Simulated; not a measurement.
# Se4Al2Y, r2SCAN: a self-consistent calculation at fixed positions

Program: an electronic-structure code (development build), plane waves with its own PAW datasets. The cell is a known structure type with other elements put in, at an estimated volume. It was generated, and needn't be a real material.

## Input

Lengths are in Å, energies in eV and positions fractional. Keys for the starting density, mixing and convergence are left out.

```yaml
crystal:
  lattice:
    - [0.0, 5.755213, 0.0]
    - [5.755213, 0.0, 0.0]
    - [2.877606, 2.877606, -5.347631]
  atoms:
    - { symbol: Se, position: [0.405, 0.405, 0.73] }
    - { symbol: Se, position: [0.595, 0.135, 0.27] }
    - { symbol: Se, position: [0.865, 0.865, 0.73] }
    - { symbol: Se, position: [0.135, 0.595, 0.27] }
    - { symbol: Al, position: [0.75, 0.25, 0.5] }
    - { symbol: Al, position: [0.5, 0.5, 0.0] }
    - { symbol: "Y", position: [0.0, 0.0, 0.0] }
kpoints:
  mp_grid: { grid: [4, 4, 4], shift: [0.0, 0.0, 0.5] }
magnetization:
  spin_polarized: false
scf:
  occupations: { method: gaussian, width: 0.0116 }
  lower_state_search: "off"
hamiltonian:
  pseudopotentials: { kind: paw }
  xc: r2scan
basis:
  ecutwfc: 500
```

## Result

- Free energy: -26860.3339 eV per cell, -3837.1906 eV per atom (its zero depends on the PAW datasets)
- Energy extrapolated to zero smearing: -26860.3335 eV per cell
- Valence electrons: 81
- k-points at the start of the run: 12
- Spin: not polarised

Electrons near each atom are the smooth valence density's integral over a sphere (radii in Å: Se 1.40, Al 1.40, Y 1.40). The spheres may overlap, only waves up to 11 Å⁻¹ are summed, and the values aren't ionic charges.

| Atom | Electrons |
|---|---|
| Se 1 | 15.30 |
| Se 2 | 15.30 |
| Se 3 | 15.30 |
| Se 4 | 15.30 |
| Al 5 | 2.26 |
| Al 6 | 2.34 |
| Y 7 | 9.06 |

Long-wave Fourier components of the smooth valence density, as its integral over the cell times exp(-iG·r), in electrons:

| h k l | d, Å | Re | Im |
|---|---|---|---|
| 0 0 1 | 5.348 | 1.21 | 0.00 |
| 0 1 0 | 5.068 | 1.85 | -1.54 |
| 0 1 1 | 5.068 | 1.85 | 1.54 |
| 1 0 0 | 5.068 | 1.85 | 1.54 |
| 1 0 1 | 5.068 | 1.85 | -1.54 |
| 1 -1 0 | 4.070 | 7.70 | 0.00 |
| 1 1 1 | 4.070 | 7.70 | 0.00 |
| 1 1 2 | 3.239 | 6.81 | -44.9 |
| 1 -1 1 | 3.239 | 6.81 | 44.9 |
| 1 -1 -1 | 3.239 | 6.81 | -44.9 |
| 1 1 0 | 3.239 | 6.81 | 44.9 |
| 0 1 2 | 3.031 | 9.48 | -0.33 |
| 0 1 -1 | 3.031 | 9.48 | 0.33 |
| 1 0 2 | 3.031 | 9.48 | 0.33 |

This state isn't known to be the ground state.
